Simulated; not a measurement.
# S4GeHgCu2, r2SCAN: a self-consistent calculation at fixed positions

Program: an electronic-structure code (development build), plane waves with its own PAW datasets. The cell matches entry 1532032 of the Crystallography Open Database, at 0.971 times its volume per atom.

## Input

Lengths are in Å, energies in eV and positions fractional. Keys for the starting density, mixing and convergence are left out.

```yaml
crystal:
  lattice:
    - [-2.71702556, 2.71702556, 5.21999864]
    - [2.71702556, -2.71702556, 5.21999864]
    - [2.71702556, 2.71702556, -5.21999864]
  atoms:
    - { symbol: S, position: [0.4, 0.4, 0.5358] }
    - { symbol: S, position: [0.6, 0.1358, 0.0] }
    - { symbol: S, position: [0.8642, 0.8642, 0.4642] }
    - { symbol: S, position: [0.1358, 0.6, 0.0] }
    - { symbol: Ge, position: [0.5, 0.5, 0.0] }
    - { symbol: Hg, position: [0.0, 0.0, 0.0] }
    - { symbol: Cu, position: [0.75, 0.25, 0.5] }
    - { symbol: Cu, position: [0.25, 0.75, 0.5] }
kpoints:
  mp_grid: { grid: [4, 4, 5], shift: [0.5, 0.5, 0.5] }
magnetization:
  spin_polarized: false
scf:
  occupations: { method: fermi_dirac }
hamiltonian:
  pseudopotentials: { kind: paw }
  xc: r2scan
basis:
  ecutwfc: 500
```

## Result

- Free energy: -35019.3730 eV per cell, -4377.4216 eV per atom (its zero depends on the PAW datasets)
- Energy extrapolated to zero smearing: -35019.3725 eV per cell
- Valence electrons: 96
- k-points at the start of the run: 26
- Spin: not polarised

Electrons near each atom are the smooth valence density's integral over a sphere (radii in Å: S 1.32, Ge 1.40, Hg 1.40, Cu 1.40). The spheres may overlap, only waves up to 11 Å⁻¹ are summed, and the values aren't ionic charges.

| Atom | Electrons |
|---|---|
| S 1 | 5.50 |
| S 2 | 5.50 |
| S 3 | 5.50 |
| S 4 | 5.50 |
| Ge 5 | 13.29 |
| Hg 6 | 18.74 |
| Cu 7 | 18.84 |
| Cu 8 | 18.84 |

Long-wave Fourier components of the smooth valence density, as its integral over the cell times exp(-iG·r), in electrons:

| h k l | d, Å | Re | Im |
|---|---|---|---|
| 1 1 -1 | 5.220 | -7.27 | 0.00 |
| 0 1 0 | 4.820 | 3.34 | 0.00 |
| 0 1 -1 | 4.820 | 3.34 | 0.00 |
| 1 0 0 | 4.820 | 3.34 | 0.00 |
| 1 0 -1 | 4.820 | 3.34 | 0.00 |
| 0 0 1 | 3.842 | -6.39 | 0.00 |
| 1 -1 0 | 3.842 | -6.39 | 0.00 |
| 0 2 -1 | 3.095 | 52.1 | -10.8 |
| 1 1 0 | 3.095 | 52.1 | 10.8 |
| 1 1 -2 | 3.095 | 52.1 | 10.8 |
| 2 0 -1 | 3.095 | 52.1 | -10.8 |
| 2 1 -2 | 2.931 | 3.78 | 0.00 |
| 1 2 -2 | 2.931 | 3.78 | 0.00 |
| 1 2 -1 | 2.931 | 3.78 | 0.00 |

This state isn't known to be the ground state.
